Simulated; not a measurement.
# RuLa2In8, r2SCAN: a self-consistent calculation at fixed positions

Program: an electronic-structure code (development build), plane waves with its own PAW datasets. The cell is a known structure type with other elements put in, then strained and with its atoms displaced. It was generated, and needn't be a real material.

## Input

Lengths are in Å, energies in eV and positions fractional. Keys for the starting density, mixing and convergence are left out.

```yaml
crystal:
  lattice:
    - [4.696444, -0.011427, -0.032448]
    - [-0.011427, 4.775384, -0.129601]
    - [-0.084891, -0.339065, 11.823806]
  atoms:
    - { symbol: Ru, position: [0.969631, 0.011088, 0.493548] }
    - { symbol: La, position: [0.985359, 0.975961, 0.808427] }
    - { symbol: La, position: [0.033672, 0.008915, 0.189731] }
    - { symbol: In, position: [0.468453, 0.997617, 0.000476] }
    - { symbol: In, position: [0.976234, 0.465668, 0.995089] }
    - { symbol: In, position: [0.011446, 0.501117, 0.615896] }
    - { symbol: In, position: [0.494949, 0.979173, 0.623051] }
    - { symbol: In, position: [0.998868, 0.513672, 0.374592] }
    - { symbol: In, position: [0.510833, 0.022629, 0.391274] }
    - { symbol: In, position: [0.506857, 0.491369, 0.799916] }
    - { symbol: In, position: [0.509847, 0.487265, 0.193829] }
kpoints:
  mp_grid: { grid: [4, 4, 2], shift: [0.5, 0.0, 0.5] }
magnetization:
  spin_polarized: false
scf:
  occupations: { method: fermi_dirac, width: 0.0127 }
  lower_state_search: "off"
hamiltonian:
  pseudopotentials: { kind: paw }
  xc: r2scan
basis:
  ecutwfc: 500
```

## Result

- Free energy: -63318.9518 eV per cell, -5756.2683 eV per atom (its zero depends on the PAW datasets)
- Energy extrapolated to zero smearing: -63318.9515 eV per cell
- Valence electrons: 142
- k-points at the start of the run: 16
- Spin: not polarised

Electrons near each atom are the smooth valence density's integral over a sphere (radii in Å: Ru 1.40, La 1.40, In 1.40). The spheres may overlap, only waves up to 11 Å⁻¹ are summed, and the values aren't ionic charges.

| Atom | Electrons |
|---|---|
| Ru 1 | 15.27 |
| La 2 | 8.31 |
| La 3 | 8.30 |
| In 4 | 11.51 |
| In 5 | 11.50 |
| In 6 | 11.55 |
| In 7 | 11.58 |
| In 8 | 11.56 |
| In 9 | 11.66 |
| In 10 | 11.49 |
| In 11 | 11.49 |

Long-wave Fourier components of the smooth valence density, as its integral over the cell times exp(-iG·r), in electrons:

| h k l | d, Å | Re | Im |
|---|---|---|---|
| 0 0 1 | 11.809 | -11.6 | 0.21 |
| 0 0 2 | 5.905 | 10.4 | 0.78 |
| 0 1 0 | 4.770 | 6.92 | -2.82 |
| 1 0 0 | 4.696 | 6.44 | 1.94 |
| 0 1 -1 | 4.511 | -11.7 | -1.84 |
| 1 0 -1 | 4.385 | -13.1 | -1.40 |
| 1 0 1 | 4.342 | -14.1 | -3.94 |
| 0 1 1 | 4.339 | -16.9 | -1.70 |
| 0 0 3 | 3.937 | 3.03 | -2.14 |
| 0 1 -2 | 3.816 | 18.0 | -2.85 |
| 1 0 -2 | 3.701 | 19.2 | -0.79 |
| 1 0 2 | 3.650 | 13.5 | 3.82 |
| 0 1 2 | 3.613 | 19.5 | -1.68 |
| 1 -1 0 | 3.355 | -13.4 | -1.22 |

This state isn't known to be the ground state.
